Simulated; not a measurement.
# W4Te8, a composed functional: a self-consistent calculation at fixed positions

Program: an electronic-structure code (development build), plane waves with its own PAW datasets. The cell is a slab in vacuum. It was generated, and needn't be a real material.

## Input

Lengths are in Å, energies in eV and positions fractional. Keys for the starting density, mixing and convergence are left out.

```yaml
crystal:
  lattice:
    - [14.728784, 0.0, 0.0]
    - [0.103834, 6.378269, 0.0]
    - [0.0, 0.0, 19.58314849]
  atoms:
    - { symbol: W, position: [0.971184, 0.558014, 0.44549799] }
    - { symbol: W, position: [0.469495, 0.476463, 0.45285704] }
    - { symbol: W, position: [0.955913, 0.91426, 0.54458196] }
    - { symbol: W, position: [0.456049, 0.125078, 0.54368291] }
    - { symbol: Te, position: [0.038601, 0.304392, 0.56595335] }
    - { symbol: Te, position: [0.544936, 0.706999, 0.55710762] }
    - { symbol: Te, position: [0.299565, 0.384158, 0.5268678] }
    - { symbol: Te, position: [0.807834, 0.627208, 0.51669579] }
    - { symbol: Te, position: [0.37142, 0.842589, 0.44662551] }
    - { symbol: Te, position: [0.883382, 0.181457, 0.43404665] }
    - { symbol: Te, position: [0.116962, 0.817076, 0.48194116] }
    - { symbol: Te, position: [0.628827, 0.216418, 0.47457585] }
kpoints:
  mp_grid: { grid: [2, 3, 1], shift: [0.5, 0.0, 0.0] }
magnetization:
  spin_polarized: false
scf:
  occupations: { method: fermi_dirac }
  lower_state_search: "off"
hamiltonian:
  pseudopotentials: { kind: paw }
  xc: { exchange: slater, correlation: lda }
efield:
  axis: 3
  dipole_correction: true
basis:
  ecutwfc: 420
```

## Result

- Free energy: -95119.2524 eV per cell, -7926.6044 eV per atom (its zero depends on the PAW datasets)
- Energy extrapolated to zero smearing: -95118.9749 eV per cell
- Valence electrons: 184
- k-points at the start of the run: 3
- Spin: not polarised

Electrons near each atom are the smooth valence density's integral over a sphere (radii in Å: W 1.40, Te 1.40). The spheres may overlap, only waves up to 11 Å⁻¹ are summed, and the values aren't ionic charges.

| Atom | Electrons |
|---|---|
| W 1 | 12.08 |
| W 2 | 12.12 |
| W 3 | 12.06 |
| W 4 | 12.02 |
| Te 5 | 14.00 |
| Te 6 | 14.03 |
| Te 7 | 14.00 |
| Te 8 | 14.01 |
| Te 9 | 14.05 |
| Te 10 | 14.03 |
| Te 11 | 14.06 |
| Te 12 | 13.98 |

Long-wave Fourier components of the smooth valence density, as its integral over the cell times exp(-iG·r), in electrons:

| h k l | d, Å | Re | Im |
|---|---|---|---|
| 0 0 1 | 19.583 | -173 | -0.73 |
| 1 0 0 | 14.727 | 2.58 | 0.21 |
| 1 0 1 | 11.770 | 0.35 | -0.62 |
| 1 0 -1 | 11.770 | -3.81 | 0.60 |
| 0 0 2 | 9.792 | 145 | 1.24 |
| 1 0 2 | 8.154 | -3.97 | 0.50 |
| 1 0 -2 | 8.154 | 3.09 | -1.47 |
| 2 0 0 | 7.363 | 47.9 | 25.4 |
| 2 0 1 | 6.892 | -34.8 | -18.9 |
| 2 0 -1 | 6.892 | -52.3 | -27.6 |
| 0 0 3 | 6.528 | -105 | -1.38 |
| 0 1 0 | 6.378 | -10.6 | -0.76 |
| 0 1 1 | 6.065 | 10.8 | -0.05 |
| 0 1 -1 | 6.065 | 9.65 | 0.05 |

This state isn't known to be the ground state.
